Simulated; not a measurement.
# Se2HoRb, PBE +U: a self-consistent calculation at fixed positions

Program: an electronic-structure code (development build), plane waves with its own PAW datasets. The cell is strained, with displaced atoms. It was generated, and needn't be a real material.

## Input

Lengths are in Å, energies in eV and positions fractional. Keys for the starting density, mixing and convergence are left out.

```yaml
crystal:
  lattice:
    - [2.087871, 3.599797, -0.024491]
    - [-2.050241, 3.578071, -0.071783]
    - [-1.973734, 1.08078, 8.347708]
  atoms:
    - { symbol: Se, position: [0.241293, 0.425988, 0.67625] }
    - { symbol: Se, position: [0.813047, 0.414547, 0.299915] }
    - { symbol: Ho, position: [0.560088, 0.963868, 0.492456], spin: 4.0 }
    - { symbol: Rb, position: [0.023852, 0.955471, 0.032214] }
kpoints:
  mp_grid: { grid: [5, 5, 2], shift: [0.0, 0.5, 0.0] }
magnetization:
  spin_polarized: true
scf:
  occupations: { method: fermi_dirac, width: 0.0176 }
hamiltonian:
  pseudopotentials: { kind: paw }
  xc: pbe
  hubbard:
    projectors: all-electron-ortho-atomic
    sites: [{ species: Ho, l: f, u_eff: 6.99 }]
basis:
  ecutwfc: 420
```

## Result

- Free energy: -25530.4945 eV per cell, -6382.6236 eV per atom (its zero depends on the PAW datasets)
- Energy extrapolated to zero smearing: -25530.4945 eV per cell
- Valence electrons: 62
- k-points at the start of the run: 26
- Spin: collinear
- Total spin moment of the cell: about 4.0 μB

Electrons near each atom are the smooth valence density's integral over a sphere (radii in Å: Se 1.40, Ho 1.40, Rb 1.40). The spheres may overlap, only waves up to 11 Å⁻¹ are summed, and the values aren't ionic charges. The spin moments are the program's own, from other spheres that don't overlap.

| Atom | Electrons | Spin moment, μB |
|---|---|---|
| Se 1 | 15.15 | -0.02 |
| Se 2 | 15.14 | -0.02 |
| Ho 3 | 18.76 | 3.99 |
| Rb 4 | 7.47 | 0.00 |

Eigenvalues of the Hubbard occupation matrices (spin up; spin down):

- Ho 3 4f: 1.00 1.00 1.00 1.00 1.00 1.00 1.00; 0.00 0.01 0.01 0.02 1.00 1.00 1.00

Long-wave Fourier components of the smooth valence density, as its integral over the cell times exp(-iG·r), in electrons:

| h k l | d, Å | Re | Im |
|---|---|---|---|
| 0 0 1 | 8.384 | -23.2 | -3.36 |
| 0 0 2 | 4.192 | 2.75 | -3.55 |
| 1 0 0 | 3.568 | -3.42 | 3.81 |
| 1 1 0 | 3.565 | -14.0 | 1.41 |
| 0 1 1 | 3.516 | -2.19 | 0.97 |
| 0 1 0 | 3.461 | -1.99 | -6.84 |
| 1 0 -1 | 3.456 | -4.65 | -0.03 |
| 1 1 1 | 3.427 | 1.06 | -9.72 |
| 1 1 -1 | 3.152 | 39.3 | 4.31 |
| 1 0 1 | 3.134 | 35.5 | -7.71 |
| 0 1 2 | 3.061 | 30.1 | 13.7 |
| 0 1 -1 | 2.955 | -1.27 | 3.22 |
| 1 0 -2 | 2.920 | 2.91 | 3.42 |
| 1 1 2 | 2.886 | 6.32 | 7.80 |

This state isn't known to be the ground state. An open f shell has many self-consistent states, and a run often ends in a higher one.
